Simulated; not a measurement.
# Li2As2S4, a composed functional: a self-consistent calculation at fixed positions

Program: an electronic-structure code (development build), plane waves with its own PAW datasets. The cell is a known structure type with other elements put in, at an estimated volume, with no exact symmetry. It was generated, and needn't be a real material.

## Input

Lengths are in Å, energies in eV and positions fractional. Keys for the starting density, mixing and convergence are left out.

```yaml
crystal:
  lattice:
    - [5.10553708, 0.06200161, -0.12446868]
    - [-0.07347991, 5.26383686, -0.04709415]
    - [-0.20238673, -0.30316653, 5.36495166]
  atoms:
    - { symbol: Li, position: [0.274715, 0.748086, 0.127783] }
    - { symbol: Li, position: [0.686828, 0.288127, 0.979966] }
    - { symbol: As, position: [0.189531, 0.266903, 0.477104] }
    - { symbol: As, position: [0.816915, 0.810571, 0.546616] }
    - { symbol: S, position: [0.27524, 0.7016, 0.521308] }
    - { symbol: S, position: [0.763945, 0.275559, 0.5429] }
    - { symbol: S, position: [0.285066, 0.251757, 0.989467] }
    - { symbol: S, position: [0.749122, 0.746482, 0.973453] }
kpoints:
  mp_grid: { grid: [4, 4, 4], shift: [0.5, 0.0, 0.0] }
magnetization:
  spin_polarized: false
scf:
  occupations: { method: fermi_dirac }
  lower_state_search: "off"
hamiltonian:
  pseudopotentials: { kind: paw }
  xc:
    exchange: { pbe: { weight: 1.0, kappa: 0.686, mu: 0.2155 } }
    correlation: pbe
basis:
  ecutwfc: 420
```

## Result

- Free energy: -13717.0137 eV per cell, -1714.6267 eV per atom (its zero depends on the PAW datasets)
- Energy extrapolated to zero smearing: -13716.9910 eV per cell
- Valence electrons: 60
- k-points at the start of the run: 32
- Spin: not polarised

Electrons near each atom are the smooth valence density's integral over a sphere (radii in Å: Li 1.40, As 1.40, S 1.32). The spheres may overlap, only waves up to 11 Å⁻¹ are summed, and the values aren't ionic charges.

| Atom | Electrons |
|---|---|
| Li 1 | 2.92 |
| Li 2 | 3.15 |
| As 3 | 13.97 |
| As 4 | 13.86 |
| S 5 | 5.37 |
| S 6 | 5.38 |
| S 7 | 5.26 |
| S 8 | 5.26 |

Long-wave Fourier components of the smooth valence density, as the integral over the cell of the density times exp(-iG·r), in electrons:

| h k l | d, Å | Re | Im |
|---|---|---|---|
| 0 0 1 | 5.355 | -20.4 | 3.36 |
| 0 1 0 | 5.253 | 0.52 | -0.94 |
| 1 0 0 | 5.097 | 7.19 | -0.26 |
| 0 1 -1 | 3.878 | 0.89 | -0.57 |
| 1 0 -1 | 3.814 | -3.12 | 0.25 |
| 1 -1 0 | 3.669 | 17.6 | 4.33 |
| 1 1 0 | 3.648 | -14.5 | 5.39 |
| 0 1 1 | 3.634 | -4.55 | 1.41 |
| 1 0 1 | 3.582 | -16.7 | 1.84 |
| 1 1 -1 | 3.150 | 11.3 | -1.97 |
| 1 -1 1 | 3.027 | -9.84 | -4.39 |
| 1 -1 -1 | 3.026 | -11.9 | -9.11 |
| 1 1 1 | 2.896 | 6.85 | -4.51 |
| 0 0 2 | 2.678 | 26.0 | -4.21 |

This state isn't known to be the ground state.
